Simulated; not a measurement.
# AgLi4Pb2, RPBE: a self-consistent calculation at fixed positions

Program: an electronic-structure code (development build), plane waves with its own PAW datasets. The cell is a crystal's, with a point defect. It was generated, and needn't be a real material.

## Input

Lengths are in Å, energies in eV and positions fractional. Keys for the starting density, mixing and convergence are left out.

```yaml
crystal:
  lattice:
    - [-3.306009, 0.09575, 3.278313]
    - [3.278779, -0.055042, 3.251084]
    - [-0.150792, 6.479102, 0.040708]
  atoms:
    - { symbol: Ag, position: [0.516743, 0.99184, 0.232532] }
    - { symbol: Li, position: [0.977111, 0.503718, 0.245345] }
    - { symbol: Li, position: [0.491403, 0.997635, 0.738669] }
    - { symbol: Pb, position: [0.999251, 0.998989, 0.022555] }
    - { symbol: Pb, position: [0.505253, 0.503309, 0.501901] }
    - { symbol: Li, position: [0.001393, 0.034052, 0.516962] }
    - { symbol: Li, position: [0.500238, 0.502715, 0.003308] }
kpoints:
  mp_grid: { grid: [4, 4, 3], shift: [0.0, 0.0, 0.5] }
magnetization:
  spin_polarized: false
scf:
  occupations: { method: fermi_dirac }
  lower_state_search: "off"
hamiltonian:
  pseudopotentials: { kind: paw }
  xc: rpbe
basis:
  ecutwfc: 420
```

## Result

- Free energy: -32264.3933 eV per cell, -4609.1990 eV per atom (its zero depends on the PAW datasets)
- Energy extrapolated to zero smearing: -32264.3633 eV per cell
- Valence electrons: 59
- k-points at the start of the run: 26
- Spin: not polarised

Electrons near each atom are the smooth valence density's integral over a sphere (radii in Å: Ag 1.40, Li 1.40, Pb 1.40). The spheres may overlap, only waves up to 11 Å⁻¹ are summed, and the values aren't ionic charges.

| Atom | Electrons |
|---|---|
| Ag 1 | 18.20 |
| Li 2 | 2.83 |
| Li 3 | 2.70 |
| Pb 4 | 12.17 |
| Pb 5 | 12.11 |
| Li 6 | 2.55 |
| Li 7 | 2.61 |

Long-wave Fourier components of the smooth valence density, as its integral over the cell times exp(-iG·r), in electrons:

| h k l | d, Å | Re | Im |
|---|---|---|---|
| 0 0 1 | 6.474 | 1.68 | -18.5 |
| 1 0 0 | 4.653 | -15.7 | 2.24 |
| 0 1 0 | 4.616 | 15.6 | 0.75 |
| 1 0 1 | 3.854 | 15.0 | 9.13 |
| 0 1 -1 | 3.801 | 14.9 | 11.9 |
| 0 1 1 | 3.717 | 16.2 | -10.9 |
| 1 0 -1 | 3.706 | 10.7 | -9.10 |
| 1 -1 0 | 3.290 | 3.02 | 2.00 |
| 1 1 0 | 3.264 | 2.78 | -0.47 |
| 0 0 2 | 3.237 | 2.78 | -6.23 |
| 1 -1 1 | 2.989 | 0.38 | 11.4 |
| 1 1 1 | 2.929 | -0.65 | 12.4 |
| 1 1 -1 | 2.901 | -1.90 | -10.5 |
| 1 -1 -1 | 2.880 | -2.91 | -11.2 |

This state isn't known to be the ground state.
